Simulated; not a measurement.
# S8Li2Ge2Ce2Rb2, r2SCAN: a self-consistent calculation at fixed positions

Program: an electronic-structure code (development build), plane waves with its own PAW datasets. The cell is a stack of two films. It was generated, and needn't be a real material.

## Input

Lengths are in Å, energies in eV and positions fractional. Keys for the starting density, mixing and convergence are left out.

```yaml
crystal:
  lattice:
    - [3.736884, -0.084241, 0.059615]
    - [-0.248903, 10.940902, 0.181879]
    - [0.152587, 0.157557, 9.53033]
  atoms:
    - { symbol: S, position: [0.70675, 0.395292, 0.26198] }
    - { symbol: S, position: [0.706246, 0.889198, 0.053791] }
    - { symbol: S, position: [0.736915, 0.635892, 0.253726] }
    - { symbol: S, position: [0.730388, 0.131291, 0.063807] }
    - { symbol: Li, position: [0.188376, 0.270346, 0.156211] }
    - { symbol: Li, position: [0.24222, 0.767337, 0.152475] }
    - { symbol: Ge, position: [0.214495, 0.490861, 0.158348] }
    - { symbol: Ge, position: [0.206544, 0.995855, 0.161001] }
    - { symbol: Ce, position: [0.309241, 0.060416, 0.494333] }
    - { symbol: Ce, position: [0.841161, 0.84754, 0.790787] }
    - { symbol: S, position: [0.799498, 0.278382, 0.483696] }
    - { symbol: S, position: [0.302543, 0.062644, 0.770608] }
    - { symbol: S, position: [0.81037, 0.840654, 0.527772] }
    - { symbol: S, position: [0.29014, 0.632298, 0.831777] }
    - { symbol: Rb, position: [0.30954, 0.553723, 0.514123] }
    - { symbol: Rb, position: [0.842661, 0.358576, 0.782423] }
kpoints:
  mp_grid: { grid: [5, 2, 2], shift: [0.5, 0.0, 0.0] }
magnetization:
  spin_polarized: false
scf:
  occupations: { method: fermi_dirac }
  lower_state_search: standard
hamiltonian:
  pseudopotentials: { kind: paw }
  xc: r2scan
basis:
  ecutwfc: 500
```

## Result

- Free energy: -36010.8352 eV per cell, -2250.6772 eV per atom (its zero depends on the PAW datasets)
- Energy extrapolated to zero smearing: -36010.5955 eV per cell
- Valence electrons: 124
- k-points at the start of the run: 12
- Spin: not polarised

Electrons near each atom are the smooth valence density's integral over a sphere (radii in Å: S 1.32, Li 1.40, Ge 1.40, Ce 1.40, Rb 1.40). The spheres may overlap, only waves up to 11 Å⁻¹ are summed, and the values aren't ionic charges.

| Atom | Electrons |
|---|---|
| S 1 | 5.45 |
| S 2 | 5.52 |
| S 3 | 5.31 |
| S 4 | 5.31 |
| Li 5 | 2.79 |
| Li 6 | 2.88 |
| Ge 7 | 12.89 |
| Ge 8 | 12.84 |
| Ce 9 | 9.23 |
| Ce 10 | 9.33 |
| S 11 | 5.26 |
| S 12 | 5.32 |
| S 13 | 5.36 |
| S 14 | 5.21 |
| Rb 15 | 7.50 |
| Rb 16 | 7.47 |

Long-wave Fourier components of the smooth valence density, as its integral over the cell times exp(-iG·r), in electrons:

| h k l | d, Å | Re | Im |
|---|---|---|---|
| 0 1 0 | 10.928 | 6.81 | 2.39 |
| 0 0 1 | 9.523 | 5.29 | -12.6 |
| 0 1 1 | 7.304 | -2.41 | 11.1 |
| 0 1 -1 | 7.060 | 7.72 | -2.91 |
| 0 2 0 | 5.464 | 24.1 | 5.02 |
| 0 2 1 | 4.811 | 0.89 | -11.7 |
| 0 0 2 | 4.761 | -10.4 | -20.5 |
| 0 2 -1 | 4.671 | 9.28 | 22.6 |
| 0 1 2 | 4.421 | 8.55 | -7.91 |
| 0 1 -2 | 4.311 | 11.3 | 1.91 |
| 1 0 0 | 3.732 | 5.93 | -11.6 |
| 0 2 2 | 3.652 | -2.14 | -25.9 |
| 0 3 0 | 3.643 | 1.06 | -0.73 |
| 1 -1 0 | 3.583 | 0.10 | 0.34 |

This state isn't known to be the ground state.
